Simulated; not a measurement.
# Hg8Lu8, PBE: a self-consistent calculation at fixed positions

Program: an electronic-structure code (development build), plane waves with its own PAW datasets. The cell is disordered. It was generated, and needn't be a real material.

## Input

Lengths are in Å, energies in eV and positions fractional. Keys for the starting density, mixing and convergence are left out.

```yaml
crystal:
  lattice:
    - [7.398653, 0.868625, 0.771647]
    - [0.171223, 7.575804, -1.133546]
    - [1.662253, -0.522301, 7.497154]
  atoms:
    - { symbol: Hg, position: [0.441744, 0.83666, 0.242376] }
    - { symbol: Hg, position: [0.13449, 0.003365, 0.529575] }
    - { symbol: Hg, position: [0.631327, 0.845526, 0.898813] }
    - { symbol: Hg, position: [0.415477, 0.601632, 0.926931] }
    - { symbol: Hg, position: [0.8018, 0.661503, 0.070257] }
    - { symbol: Hg, position: [0.580223, 0.441357, 0.222337] }
    - { symbol: Hg, position: [0.547866, 0.736485, 0.504871] }
    - { symbol: Hg, position: [0.381939, 0.199402, 0.412543] }
    - { symbol: Lu, position: [0.787906, 0.045615, 0.230444] }
    - { symbol: Lu, position: [0.753634, 0.43332, 0.588867] }
    - { symbol: Lu, position: [0.124423, 0.278402, 0.20723] }
    - { symbol: Lu, position: [0.513717, 0.204613, 0.850011] }
    - { symbol: Lu, position: [0.920941, 0.274179, 0.886528] }
    - { symbol: Lu, position: [0.964555, 0.714664, 0.373129] }
    - { symbol: Lu, position: [0.13834, 0.543252, 0.655896] }
    - { symbol: Lu, position: [0.226884, 0.921263, 0.853247] }
kpoints:
  mp_grid: { grid: [3, 3, 3], shift: [0.5, 0.5, 0.0] }
magnetization:
  spin_polarized: false
scf:
  occupations: { method: fermi_dirac }
  lower_state_search: "off"
hamiltonian:
  pseudopotentials: { kind: paw }
  xc: pbe
basis:
  ecutwfc: 420
```

## Result

- Free energy: -228362.6978 eV per cell, -14272.6686 eV per atom (its zero depends on the PAW datasets)
- Energy extrapolated to zero smearing: -228362.4980 eV per cell
- Valence electrons: 360
- k-points at the start of the run: 14
- Spin: not polarised

Electrons near each atom are the smooth valence density's integral over a sphere (radii in Å: Hg 1.40, Lu 1.40). The spheres may overlap, only waves up to 11 Å⁻¹ are summed, and the values aren't ionic charges.

| Atom | Electrons |
|---|---|
| Hg 1 | 18.96 |
| Hg 2 | 18.82 |
| Hg 3 | 18.86 |
| Hg 4 | 18.79 |
| Hg 5 | 18.91 |
| Hg 6 | 18.74 |
| Hg 7 | 18.81 |
| Hg 8 | 18.82 |
| Lu 9 | 22.86 |
| Lu 10 | 22.93 |
| Lu 11 | 22.91 |
| Lu 12 | 22.86 |
| Lu 13 | 22.96 |
| Lu 14 | 22.89 |
| Lu 15 | 22.83 |
| Lu 16 | 22.94 |

Long-wave Fourier components of the smooth valence density, as its integral over the cell times exp(-iG·r), in electrons:

| h k l | d, Å | Re | Im |
|---|---|---|---|
| 0 1 0 | 7.348 | -6.22 | 7.06 |
| 0 0 1 | 7.081 | 5.19 | -8.77 |
| 1 0 0 | 6.989 | -13.6 | 10.0 |
| 1 0 1 | 6.126 | 2.54 | 15.4 |
| 0 1 -1 | 5.917 | 7.36 | 3.95 |
| 1 1 0 | 5.655 | -11.2 | -40.2 |
| 1 -1 1 | 4.824 | 11.8 | -4.74 |
| 1 -1 0 | 4.627 | -0.92 | -8.27 |
| 1 1 1 | 4.595 | 19.9 | 13.3 |
| 0 1 1 | 4.547 | 14.8 | -21.0 |
| 1 0 -1 | 4.296 | -39.0 | 18.4 |
| 1 1 -1 | 4.261 | -6.57 | -28.6 |
| 1 0 2 | 3.708 | 12.9 | -20.7 |
| 0 2 0 | 3.674 | -28.4 | 1.40 |

This state isn't known to be the ground state.
